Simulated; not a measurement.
# FeSnAg2S4, r2SCAN +U: a self-consistent calculation at fixed positions

Program: an electronic-structure code (development build), plane waves with its own PAW datasets. The cell is strained, with displaced atoms. It was generated, and needn't be a real material.

## Input

Lengths are in Å, energies in eV and positions fractional. Keys for the starting density, mixing and convergence are left out.

```yaml
crystal:
  lattice:
    - [0.000105, 5.817444, -0.002717]
    - [5.822477, 0.000105, -0.001354]
    - [2.912584, 2.911368, -5.562065]
  atoms:
    - { symbol: Fe, position: [0.994888, 0.993498, 0.001987] }
    - { symbol: Sn, position: [0.496022, 0.489227, 0.004414] }
    - { symbol: Ag, position: [0.261424, 0.747155, 0.491132] }
    - { symbol: Ag, position: [0.734214, 0.248118, 0.499657] }
    - { symbol: S, position: [0.375279, 0.37554, 0.737383] }
    - { symbol: S, position: [0.606328, 0.103457, 0.273584] }
    - { symbol: S, position: [0.888197, 0.908529, 0.728114] }
    - { symbol: S, position: [0.126863, 0.629529, 0.261157] }
kpoints:
  mp_grid: { grid: [4, 4, 3], shift: [0.5, 0.0, 0.0] }
magnetization:
  spin_polarized: true
scf:
  occupations: { method: fermi_dirac }
hamiltonian:
  pseudopotentials: { kind: paw }
  xc: r2scan
  hubbard:
    projectors: all-electron-ortho-atomic
    sites: [{ species: Fe, l: d, u: 3.53, j: 0.98 }]
basis:
  ecutwfc: 500
```

## Result

- Free energy: -29357.0665 eV per cell, -3669.6333 eV per atom (its zero depends on the PAW datasets)
- Energy extrapolated to zero smearing: -29357.0618 eV per cell
- Valence electrons: 92
- k-points at the start of the run: 24
- Spin: collinear
- Total spin moment of the cell: about 4.0 μB

Electrons near each atom are the smooth valence density's integral over a sphere (radii in Å: Fe 1.40, Sn 1.40, Ag 1.40, S 1.32). The spheres may overlap, only waves up to 11 Å⁻¹ are summed, and the values aren't ionic charges. The spin moments are the program's own, from other spheres that don't overlap.

| Atom | Electrons | Spin moment, μB |
|---|---|---|
| Fe 1 | 14.95 | 3.52 |
| Sn 2 | 12.08 | 0.00 |
| Ag 3 | 18.29 | 0.02 |
| Ag 4 | 18.23 | 0.02 |
| S 5 | 5.41 | 0.03 |
| S 6 | 5.44 | 0.03 |
| S 7 | 5.34 | 0.04 |
| S 8 | 5.39 | 0.03 |

Eigenvalues of the Hubbard occupation matrices (spin up; spin down):

- Fe 1 3d: 0.99 0.99 0.99 1.00 1.00; 0.05 0.06 0.07 0.18 0.96

Long-wave Fourier components of the smooth valence density, as its integral over the cell times exp(-iG·r), in electrons:

| h k l | d, Å | Re | Im |
|---|---|---|---|
| 0 0 1 | 5.560 | -9.74 | -1.43 |
| 0 1 1 | 5.159 | 4.48 | 0.21 |
| 0 1 0 | 5.157 | 3.78 | -0.36 |
| 1 0 1 | 5.157 | 4.57 | 0.64 |
| 1 0 0 | 5.153 | -0.17 | -0.58 |
| 1 1 1 | 4.115 | -7.24 | 0.00 |
| 1 -1 0 | 4.115 | -7.22 | 0.00 |
| 1 1 2 | 3.309 | 47.1 | -8.99 |
| 1 -1 1 | 3.308 | 47.1 | 12.0 |
| 1 -1 -1 | 3.307 | 47.7 | -13.1 |
| 1 1 0 | 3.306 | 47.6 | 14.5 |
| 0 1 2 | 3.127 | 1.53 | 0.11 |
| 1 0 2 | 3.127 | 2.41 | 0.19 |
| 0 1 -1 | 3.126 | 1.45 | -0.18 |

This state isn't known to be the ground state.
